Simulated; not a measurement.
# TiHg2, r2SCANh: a self-consistent calculation at fixed positions

Program: an electronic-structure code (development build), plane waves with its own PAW datasets. The cell is a known structure type with other elements put in, at an estimated volume. It was generated, and needn't be a real material.

## Input

Lengths are in Å, energies in eV and positions fractional. Keys for the starting density, mixing and convergence are left out.

```yaml
crystal:
  lattice:
    - [4.612621, 0.0, 0.0]
    - [0.0, 4.612621, 0.0]
    - [0.0, 0.0, 3.038593]
  atoms:
    - { symbol: Ti, position: [0.0, 0.0, 0.0], spin: 1.0 }
    - { symbol: Hg, position: [0.0, 0.5, 0.5], spin: 0.0 }
    - { symbol: Hg, position: [0.5, 0.0, 0.5], spin: 0.0 }
kpoints:
  mp_grid: { grid: [2, 2, 4], shift: [0, 0, 0] }
magnetization:
  spin_polarized: true
scf:
  occupations: { method: fermi_dirac }
hamiltonian:
  pseudopotentials: { kind: paw }
  xc: r2scanh
basis:
  ecutwfc: 500
```

## Result

The hybrid ran on the mesh above. Its free energy and density were then corrected to a 4×4×6 mesh, by adding the change that an r2SCAN run showed between the two meshes.

- Free energy: -30156.8590 eV per cell, -10052.2863 eV per atom (its zero depends on the PAW datasets)
- Valence electrons: 52
- k-points at the start of the run: 9
- Spin: collinear
- Total spin moment of the cell: about 0.9 μB

Electrons near each atom are the smooth valence density's integral over a sphere (radii in Å: Ti 1.40, Hg 1.40). The spheres may overlap, only waves up to 11 Å⁻¹ are summed, and the values aren't ionic charges. The spin moments are the program's own, from other spheres that don't overlap.

| Atom | Electrons | Spin moment, μB |
|---|---|---|
| Ti 1 | 10.89 | 0.74 |
| Hg 2 | 18.77 | 0.03 |
| Hg 3 | 18.77 | 0.03 |

Long-wave Fourier components of the smooth valence density, as its integral over the cell times exp(-iG·r), in electrons:

| h k l | d, Å | Re | Im |
|---|---|---|---|
| 0 1 0 | 4.613 | 9.42 | 0.00 |
| 1 0 0 | 4.613 | 9.42 | 0.00 |
| 1 1 0 | 3.262 | -18.9 | 0.00 |
| 1 -1 0 | 3.262 | -18.9 | 0.00 |
| 0 0 1 | 3.039 | -18.1 | 0.00 |
| 0 1 1 | 2.538 | 6.11 | 0.00 |
| 0 1 -1 | 2.538 | 6.11 | 0.00 |
| 1 0 1 | 2.538 | 6.11 | 0.00 |
| 1 0 -1 | 2.538 | 6.11 | 0.00 |
| 0 2 0 | 2.306 | 24.7 | 0.00 |
| 2 0 0 | 2.306 | 24.7 | 0.00 |
| 1 1 1 | 2.223 | 23.5 | 0.00 |
| 1 1 -1 | 2.223 | 23.5 | 0.00 |
| 1 -1 1 | 2.223 | 23.5 | 0.00 |

This state isn't known to be the ground state.
